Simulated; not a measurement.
# Ni2F12Pt2, PBE +U: a self-consistent calculation at fixed positions

Program: an electronic-structure code (development build), plane waves with its own PAW datasets. The cell matches entry 1536617 of the Crystallography Open Database, at 1.034 times its volume per atom.

## Input

Lengths are in Å, energies in eV and positions fractional. Keys for the starting density, mixing and convergence are left out.

```yaml
crystal:
  lattice:
    - [2.49225293, -1.4389045, 9.22083031]
    - [-2.49225293, 1.4389045, 4.61041515]
    - [2.49225293, 4.31671351, 0.0]
  atoms:
    - { symbol: Ni, position: [0.0, 0.5, 0.5] }
    - { symbol: Ni, position: [0.5, 0.5, 0.0] }
    - { symbol: F, position: [0.062, 0.627, 0.18] }
    - { symbol: F, position: [0.562, 0.627, 0.68] }
    - { symbol: F, position: [0.2545, 0.242, 0.6275] }
    - { symbol: F, position: [0.7545, 0.242, 0.1275] }
    - { symbol: F, position: [0.4345, 0.882, 0.1925] }
    - { symbol: F, position: [0.9345, 0.882, 0.6925] }
    - { symbol: F, position: [0.438, 0.373, 0.32] }
    - { symbol: F, position: [0.938, 0.373, 0.82] }
    - { symbol: F, position: [0.2455, 0.758, 0.8725] }
    - { symbol: F, position: [0.7455, 0.758, 0.3725] }
    - { symbol: F, position: [0.0655, 0.118, 0.3075] }
    - { symbol: F, position: [0.5655, 0.118, 0.8075] }
    - { symbol: Pt, position: [0.0, 0.0, 0.0] }
    - { symbol: Pt, position: [0.5, 0.0, 0.5] }
kpoints:
  mp_grid: { grid: [3, 5, 4], shift: [0.5, 0.5, 0.5] }
magnetization:
  spin_polarized: true
scf:
  occupations: { method: fermi_dirac, width: 0.0226 }
hamiltonian:
  pseudopotentials: { kind: paw }
  xc: pbe
  hubbard:
    projectors: all-electron-ortho-atomic
    sites: [{ species: Ni, l: d, u_eff: 4.87 }]
basis:
  ecutwfc: 420
```

## Result

- Free energy: -46414.6767 eV per cell, -2900.9173 eV per atom (its zero depends on the PAW datasets)
- Energy extrapolated to zero smearing: -46414.6767 eV per cell
- Valence electrons: 156
- k-points at the start of the run: 30
- Spin: collinear
- Total spin moment of the cell: about 4.0 μB

Electrons near each atom are the smooth valence density's integral over a sphere (radii in Å: Ni 1.38, F 0.96, Pt 1.40). The spheres may overlap, only waves up to 11 Å⁻¹ are summed, and the values aren't ionic charges. The spin moments are the program's own, from other spheres that don't overlap.

| Atom | Electrons | Spin moment, μB |
|---|---|---|
| Ni 1 | 17.66 | 1.72 |
| Ni 2 | 17.66 | 1.72 |
| F 3 | 6.75 | 0.03 |
| F 4 | 6.75 | 0.03 |
| F 5 | 6.75 | 0.03 |
| F 6 | 6.75 | 0.03 |
| F 7 | 6.75 | 0.03 |
| F 8 | 6.75 | 0.03 |
| F 9 | 6.75 | 0.03 |
| F 10 | 6.75 | 0.03 |
| F 11 | 6.75 | 0.03 |
| F 12 | 6.75 | 0.03 |
| F 13 | 6.75 | 0.03 |
| F 14 | 6.75 | 0.03 |
| Pt 15 | 17.74 | 0.03 |
| Pt 16 | 17.74 | 0.03 |

Long-wave Fourier components of the smooth valence density, as its integral over the cell times exp(-iG·r), in electrons:

| h k l | d, Å | Re | Im |
|---|---|---|---|
| 2 1 0 | 4.610 | -2.60 | 0.00 |
| 1 0 -1 | 4.121 | -1.47 | 0.00 |
| 1 0 1 | 4.121 | -1.47 | 0.00 |
| 0 1 0 | 4.121 | -1.47 | 0.00 |
| 1 1 1 | 3.662 | 62.5 | 0.00 |
| 2 0 0 | 3.662 | 62.5 | 0.00 |
| 1 1 -1 | 3.662 | 62.5 | 0.00 |
| 3 1 -1 | 2.699 | 36.5 | 0.00 |
| 3 1 1 | 2.699 | 36.5 | 0.00 |
| 2 2 0 | 2.699 | 36.5 | 0.00 |
| 0 0 2 | 2.492 | 14.5 | 0.00 |
| 1 -1 -1 | 2.492 | 14.5 | 0.00 |
| 1 -1 1 | 2.492 | 14.5 | 0.00 |
| 3 2 1 | 2.329 | -8.76 | 0.00 |

This state isn't known to be the ground state.
